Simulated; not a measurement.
# H2BaGa2, r2SCAN: a self-consistent calculation at fixed positions

Program: an electronic-structure code (development build), plane waves with its own PAW datasets. The cell is a slab in vacuum. It was generated, and needn't be a real material.

## Input

Lengths are in Å, energies in eV and positions fractional. Keys for the starting density, mixing and convergence are left out.

```yaml
crystal:
  lattice:
    - [4.485874, 0.0, 0.0]
    - [0.168542, -4.898639, 0.0]
    - [0.0, 0.0, 15.014509]
  atoms:
    - { symbol: H, position: [0.720193, 0.07977, 0.209786] }
    - { symbol: H, position: [0.740746, 0.879207, 0.033091] }
    - { symbol: Ba, position: [0.219769, 0.979988, 0.128702] }
    - { symbol: Ga, position: [0.719309, 0.445086, 0.210617] }
    - { symbol: Ga, position: [0.741768, 0.559035, 0.048724] }
kpoints:
  mp_grid: { grid: [4, 4, 1], shift: [0.0, 0.5, 0.0] }
magnetization:
  spin_polarized: false
scf:
  occupations: { method: fermi_dirac }
  lower_state_search: "off"
hamiltonian:
  pseudopotentials: { kind: paw }
  xc: r2scan
basis:
  ecutwfc: 500
```

## Result

- Free energy: -13576.3703 eV per cell, -2715.2741 eV per atom (its zero depends on the PAW datasets)
- Energy extrapolated to zero smearing: -13576.3371 eV per cell
- Valence electrons: 38
- k-points at the start of the run: 8
- Spin: not polarised

Electrons near each atom are the smooth valence density's integral over a sphere (radii in Å: H 0.66, Ba 1.40, Ga 1.40). The spheres may overlap, only waves up to 11 Å⁻¹ are summed, and the values aren't ionic charges.

| Atom | Electrons |
|---|---|
| H 1 | 0.66 |
| H 2 | 0.70 |
| Ba 3 | 7.36 |
| Ga 4 | 11.90 |
| Ga 5 | 12.05 |

Long-wave Fourier components of the smooth valence density, as its integral over the cell times exp(-iG·r), in electrons:

| h k l | d, Å | Re | Im |
|---|---|---|---|
| 0 0 1 | 15.014 | 23.0 | -24.2 |
| 0 0 2 | 7.507 | -1.09 | -21.7 |
| 0 0 3 | 5.005 | -5.60 | -4.83 |
| 0 1 0 | 4.899 | -13.3 | 1.21 |
| 0 1 1 | 4.657 | -9.48 | 11.7 |
| 0 1 -1 | 4.657 | -5.29 | -4.14 |
| 1 0 0 | 4.483 | -1.75 | 17.5 |
| 1 0 1 | 4.296 | 10.0 | 11.6 |
| 1 0 -1 | 4.296 | -10.8 | 8.45 |
| 0 1 2 | 4.103 | 1.54 | 11.5 |
| 0 1 -2 | 4.103 | -0.84 | 2.47 |
| 1 0 2 | 3.849 | 7.91 | 0.18 |
| 1 0 -2 | 3.849 | -5.21 | -0.62 |
| 0 0 4 | 3.754 | 5.00 | -0.54 |

This state isn't known to be the ground state.
